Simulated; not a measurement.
# CuZn7F16, PBE: a self-consistent calculation at fixed positions

Program: an electronic-structure code (development build), plane waves with its own PAW datasets. The cell is a crystal's, with a point defect. It was generated, and needn't be a real material.

## Input

Lengths are in Å, energies in eV and positions fractional. Keys for the starting density, mixing and convergence are left out.

```yaml
crystal:
  lattice:
    - [4.66176013, 4.66176013, 0.0]
    - [-4.66176013, 4.66176013, 0.0]
    - [0.0, 0.0, 6.15352337]
  atoms:
    - { symbol: Cu, position: [0.0, 0.0, 0.0], spin: 3.0 }
    - { symbol: Zn, position: [0.0, 0.0, 0.5] }
    - { symbol: Zn, position: [0.5, 0.5, 0.0] }
    - { symbol: Zn, position: [0.5, 0.5, 0.5] }
    - { symbol: Zn, position: [0.5, 0.0, 0.25] }
    - { symbol: Zn, position: [0.5, 0.0, 0.75] }
    - { symbol: Zn, position: [0.0, 0.5, 0.25] }
    - { symbol: Zn, position: [0.0, 0.5, 0.75] }
    - { symbol: F, position: [0.31874949, 0.0, 0.0] }
    - { symbol: F, position: [0.304, 0.0, 0.5] }
    - { symbol: F, position: [0.804, 0.5, 0.0] }
    - { symbol: F, position: [0.804, 0.5, 0.5] }
    - { symbol: F, position: [0.68125051, 0.0, 0.0] }
    - { symbol: F, position: [0.696, 0.0, 0.5] }
    - { symbol: F, position: [0.196, 0.5, 0.0] }
    - { symbol: F, position: [0.196, 0.5, 0.5] }
    - { symbol: F, position: [0.5, 0.696, 0.25] }
    - { symbol: F, position: [0.5, 0.696, 0.75] }
    - { symbol: F, position: [0.0, 0.205486472, 0.262100091] }
    - { symbol: F, position: [0.0, 0.205486472, 0.737899909] }
    - { symbol: F, position: [0.5, 0.304, 0.25] }
    - { symbol: F, position: [0.5, 0.304, 0.75] }
    - { symbol: F, position: [0.0, 0.794513528, 0.262100091] }
    - { symbol: F, position: [0.0, 0.794513528, 0.737899909] }
kpoints:
  mp_grid: { grid: [3, 3, 3], shift: [0.5, 0.5, 0.0] }
magnetization:
  spin_polarized: true
scf:
  occupations: { method: fermi_dirac }
  lower_state_search: "off"
hamiltonian:
  pseudopotentials: { kind: paw }
  xc: pbe
basis:
  ecutwfc: 420
total_charge: 1
```

## Result

- Free energy: -42803.8681 eV per cell, -1783.4945 eV per atom (its zero depends on the PAW datasets)
- Valence electrons: 214
- Spin: collinear

Electrons near each atom are the smooth valence density's integral over a sphere (radii in Å: Cu 1.40, Zn 1.40, F 0.96). The spheres may overlap, only waves up to 11 Å⁻¹ are summed, and the values aren't ionic charges. The spin moments are the program's own, from other spheres that don't overlap.

| Atom | Electrons | Spin moment, μB |
|---|---|---|
| Cu 1 | 18.16 | -0.83 |
| Zn 2 | 11.73 | -0.01 |
| Zn 3 | 11.66 | -0.01 |
| Zn 4 | 11.66 | -0.02 |
| Zn 5 | 11.81 | -0.03 |
| Zn 6 | 11.81 | -0.03 |
| Zn 7 | 11.81 | -0.03 |
| Zn 8 | 11.81 | -0.03 |
| F 9 | 6.72 | -0.08 |
| F 10 | 6.73 | -0.01 |
| F 11 | 6.73 | -0.01 |
| F 12 | 6.73 | -0.02 |
| F 13 | 6.72 | -0.08 |
| F 14 | 6.73 | -0.01 |
| F 15 | 6.73 | -0.01 |
| F 16 | 6.73 | -0.02 |
| F 17 | 6.73 | -0.01 |
| F 18 | 6.73 | -0.01 |
| F 19 | 6.70 | -0.07 |
| F 20 | 6.70 | -0.07 |
| F 21 | 6.73 | -0.01 |
| F 22 | 6.73 | -0.01 |
| F 23 | 6.70 | -0.07 |
| F 24 | 6.70 | -0.07 |

Long-wave Fourier components of the smooth valence density, as its integral over the cell times exp(-iG·r), in electrons:

| h k l | d, Å | Re | Im |
|---|---|---|---|
| 0 1 0 | 6.593 | 5.18 | 0.00 |
| 1 0 0 | 6.593 | 5.56 | 0.00 |
| 0 0 1 | 6.154 | 4.67 | 0.00 |
| 1 1 0 | 4.662 | 4.01 | 0.00 |
| 1 -1 0 | 4.662 | 4.01 | 0.00 |
| 0 1 1 | 4.498 | 5.93 | 0.00 |
| 0 1 -1 | 4.498 | 5.93 | 0.00 |
| 1 0 1 | 4.498 | 3.53 | 0.00 |
| 1 0 -1 | 4.498 | 3.53 | 0.00 |
| 1 1 1 | 3.716 | 4.79 | 0.00 |
| 1 1 -1 | 3.716 | 4.79 | 0.00 |
| 1 -1 1 | 3.716 | 4.79 | 0.00 |
| 1 -1 -1 | 3.716 | 4.79 | 0.00 |
| 0 2 0 | 3.296 | 84.3 | 0.00 |

This state isn't known to be the ground state.
